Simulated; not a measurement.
# Sr2H2I, r2SCAN: a self-consistent calculation at fixed positions

Program: an electronic-structure code (development build), plane waves with its own PAW datasets. The cell is a crystal's, with a point defect. It was generated, and needn't be a real material.

## Input

Lengths are in Å, energies in eV and positions fractional. Keys for the starting density, mixing and convergence are left out.

```yaml
crystal:
  lattice:
    - [4.352157, -0.066387, 0.088113]
    - [-0.066387, 4.515693, -0.11711]
    - [0.170339, -0.226397, 8.276759]
  atoms:
    - { symbol: Sr, position: [0.00221, 0.479053, 0.200123] }
    - { symbol: Sr, position: [0.530011, 0.988561, 0.815316] }
    - { symbol: H, position: [0.040192, 0.041486, 0.967543] }
    - { symbol: H, position: [0.459673, 0.491751, 0.982084] }
    - { symbol: I, position: [0.98617, 0.496361, 0.710576] }
kpoints:
  mp_grid: { grid: [4, 4, 2], shift: [0.5, 0.0, 0.5] }
magnetization:
  spin_polarized: false
scf:
  occupations: { method: fermi_dirac }
  lower_state_search: "off"
hamiltonian:
  pseudopotentials: { kind: paw }
  xc: r2scan
basis:
  ecutwfc: 500
```

## Result

- Free energy: -14673.6002 eV per cell, -2934.7200 eV per atom (its zero depends on the PAW datasets)
- Energy extrapolated to zero smearing: -14673.5680 eV per cell
- Valence electrons: 39
- k-points at the start of the run: 16
- Spin: not polarised

Electrons near each atom are the smooth valence density's integral over a sphere (radii in Å: Sr 1.40, H 0.66, I 1.40). The spheres may overlap, only waves up to 11 Å⁻¹ are summed, and the values aren't ionic charges.

| Atom | Electrons |
|---|---|
| Sr 1 | 7.89 |
| Sr 2 | 8.01 |
| H 3 | 0.63 |
| H 4 | 0.62 |
| I 5 | 15.21 |

Long-wave Fourier components of the smooth valence density, as its integral over the cell times exp(-iG·r), in electrons:

| h k l | d, Å | Re | Im |
|---|---|---|---|
| 0 0 1 | 8.263 | 4.34 | 15.3 |
| 0 1 0 | 4.509 | -13.1 | -1.00 |
| 1 0 0 | 4.348 | 13.0 | 1.76 |
| 0 0 2 | 4.132 | -18.5 | -4.48 |
| 0 1 -1 | 4.048 | 4.45 | 0.54 |
| 1 0 1 | 3.912 | -5.63 | 0.73 |
| 0 1 1 | 3.874 | 2.72 | -1.22 |
| 1 0 -1 | 3.787 | -1.40 | -1.44 |
| 1 -1 0 | 3.175 | -18.5 | 1.47 |
| 0 1 -2 | 3.129 | 10.4 | -11.4 |
| 1 1 0 | 3.087 | -18.2 | -1.31 |
| 1 0 2 | 3.056 | -9.81 | -12.7 |
| 1 -1 1 | 3.032 | 1.08 | -8.35 |
| 0 1 2 | 2.970 | 8.66 | 11.2 |

This state isn't known to be the ground state.
